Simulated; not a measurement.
# TeO2Tb2, PBE with spin-orbit coupling: a self-consistent calculation at fixed positions

Program: an electronic-structure code (development build), plane waves with its own PAW datasets. The cell matches entry 1522152 of the Crystallography Open Database, at 1.038 times its volume per atom.

## Input

Lengths are in Å, energies in eV and positions fractional. Keys for the starting density, mixing and convergence are left out.

```yaml
crystal:
  lattice:
    - [0.0, 3.988603, 0.0]
    - [3.988603, 0.0, 0.0]
    - [1.994301, 1.994301, -6.305575]
  atoms:
    - { symbol: Te, position: [0.0, 0.0, 0.0] }
    - { symbol: O, position: [0.25, 0.75, 0.5] }
    - { symbol: O, position: [0.75, 0.25, 0.5] }
    - { symbol: Tb, position: [0.33894, 0.33894, 0.32212], spin: 6, spin_axis: [-0.84564, 0.53052, 0.05875] }
    - { symbol: Tb, position: [0.66106, 0.66106, 0.67788], spin: 6, spin_axis: [-0.84564, 0.53052, 0.05875] }
kpoints:
  mp_grid: { grid: [5, 5, 3], shift: [0.5, 0.5, 0.0] }
magnetization:
  noncollinear: true
  spin_orbit: true
scf:
  occupations: { method: fermi_dirac }
hamiltonian:
  pseudopotentials: { kind: paw_fr }
  xc: pbe
basis:
  ecutwfc: 420
```

## Result

- Free energy: -28036.6671 eV per cell, -5607.3334 eV per atom (its zero depends on the PAW datasets)
- Energy extrapolated to zero smearing: -28036.4955 eV per cell
- Valence electrons: 66
- k-points at the start of the run: 38
- Spin: spinor wavefunctions
- Total spin moment of the cell: about (-8.4, 8.3, 0.0) μB

Electrons near each atom are the smooth valence density's integral over a sphere (radii in Å: Te 1.40, O 0.95, Tb 1.40). The spheres may overlap, only waves up to 11 Å⁻¹ are summed, and the values aren't ionic charges. The spin moments are the program's own, under a smooth weight round each atom that overlaps its neighbours', so an atom can show some of a neighbour's spin and they needn't add up to the total.

| Atom | Electrons | Spin moment (x, y, z), μB |
|---|---|---|
| Te 1 | 14.18 | -0.02, 0.02, 0.00 |
| O 2 | 5.72 | -0.15, 0.15, 0.00 |
| O 3 | 5.72 | -0.15, 0.15, 0.00 |
| Tb 4 | 16.78 | -3.99, 3.96, -0.01 |
| Tb 5 | 16.78 | -3.99, 3.96, -0.01 |

Long-wave Fourier components of the smooth valence density, as its integral over the cell times exp(-iG·r), in electrons:

| h k l | d, Å | Re | Im |
|---|---|---|---|
| 0 0 1 | 6.306 | -11.8 | 0.00 |
| 0 1 0 | 3.803 | -2.92 | 0.00 |
| 1 0 0 | 3.803 | -2.92 | 0.00 |
| 0 1 1 | 3.803 | -2.92 | 0.00 |
| 1 0 1 | 3.803 | -2.92 | 0.00 |
| 0 0 2 | 3.153 | 4.48 | 0.00 |
| 0 1 -1 | 2.893 | 31.4 | 0.00 |
| 1 0 -1 | 2.893 | 31.4 | 0.00 |
| 0 1 2 | 2.893 | 31.4 | 0.00 |
| 1 0 2 | 2.893 | 31.4 | 0.00 |
| 1 -1 0 | 2.820 | 22.1 | 0.00 |
| 1 1 1 | 2.820 | 22.0 | 0.00 |
| 1 1 0 | 2.575 | 7.30 | 0.00 |
| 1 -1 1 | 2.575 | 7.30 | 0.00 |

This state isn't known to be the ground state. An open f shell has many self-consistent states, and a run often ends in a higher one.
